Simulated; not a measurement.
# Ta4Cs4O4, r2SCAN with spin-orbit coupling: a self-consistent calculation at fixed positions

Program: an electronic-structure code (development build), plane waves with its own PAW datasets. The cell is a known structure type with other elements put in, at an estimated volume. It was generated, and needn't be a real material.

## Input

Lengths are in Å, energies in eV and positions fractional. Keys for the starting density, mixing and convergence are left out.

```yaml
crystal:
  lattice:
    - [0.0, 0.0, 6.103539]
    - [5.067976, -5.067976, 3.051769]
    - [5.067976, 5.067976, -3.051769]
  atoms:
    - { symbol: Ta, position: [0.1083, 0.5, 0.2166] }
    - { symbol: Ta, position: [0.3917, 0.2166, 0.5] }
    - { symbol: Ta, position: [0.3917, 0.5, 0.7834] }
    - { symbol: Ta, position: [0.1083, 0.7834, 0.5] }
    - { symbol: Cs, position: [0.7529, 0.1935, 0.1935] }
    - { symbol: Cs, position: [0.0536, 0.1935, 0.8065] }
    - { symbol: Cs, position: [0.7529, 0.8065, 0.8065] }
    - { symbol: Cs, position: [0.4406, 0.8065, 0.1935] }
    - { symbol: O, position: [0.238, 0.7837, 0.7837] }
    - { symbol: O, position: [0.9783, 0.7837, 0.2163] }
    - { symbol: O, position: [0.238, 0.2163, 0.2163] }
    - { symbol: O, position: [0.5457, 0.2163, 0.7837] }
kpoints:
  mp_grid: { grid: [4, 3, 3], shift: [0.5, 0.0, 0.0] }
magnetization:
  noncollinear: true
  spin_orbit: true
scf:
  occupations: { method: fermi_dirac }
hamiltonian:
  pseudopotentials: { kind: paw_fr }
  xc: r2scan
basis:
  ecutwfc: 500
```

## Result

- Free energy: -64645.0170 eV per cell, -5387.0847 eV per atom (its zero depends on the PAW datasets)
- Energy extrapolated to zero smearing: -64644.8138 eV per cell
- Valence electrons: 112
- k-points at the start of the run: 12
- Spin: spinor wavefunctions, with every site's spin moment under 0.01 μB

Electrons near each atom are the smooth valence density's integral over a sphere (radii in Å: Ta 1.40, Cs 1.40, O 0.95). The spheres may overlap, only waves up to 11 Å⁻¹ are summed, and the values aren't ionic charges.

| Atom | Electrons |
|---|---|
| Ta 1 | 11.21 |
| Ta 2 | 11.21 |
| Ta 3 | 11.21 |
| Ta 4 | 11.21 |
| Cs 5 | 6.74 |
| Cs 6 | 6.74 |
| Cs 7 | 6.74 |
| Cs 8 | 6.74 |
| O 9 | 5.75 |
| O 10 | 5.75 |
| O 11 | 5.75 |
| O 12 | 5.75 |

Long-wave Fourier components of the smooth valence density, as its integral over the cell times exp(-iG·r), in electrons:

| h k l | d, Å | Re | Im |
|---|---|---|---|
| 0 0 1 | 7.167 | -3.20 | 0.00 |
| 0 1 0 | 7.167 | -3.20 | 0.00 |
| 1 0 0 | 5.229 | 1.31 | -26.2 |
| 1 0 -1 | 5.229 | 1.31 | 26.2 |
| 1 1 0 | 5.229 | 1.31 | 26.2 |
| 1 1 -1 | 5.229 | 1.31 | -26.2 |
| 0 1 1 | 5.068 | -4.33 | 0.00 |
| 0 1 -1 | 5.068 | -4.33 | 0.00 |
| 1 0 1 | 3.639 | -0.56 | -5.90 |
| 1 2 0 | 3.639 | -0.56 | 5.91 |
| 1 -1 0 | 3.639 | -0.56 | -5.90 |
| 1 0 -2 | 3.639 | -0.56 | 5.91 |
| 1 1 1 | 3.639 | -0.56 | 5.90 |
| 1 1 -2 | 3.639 | -0.56 | -5.91 |

This state isn't known to be the ground state.
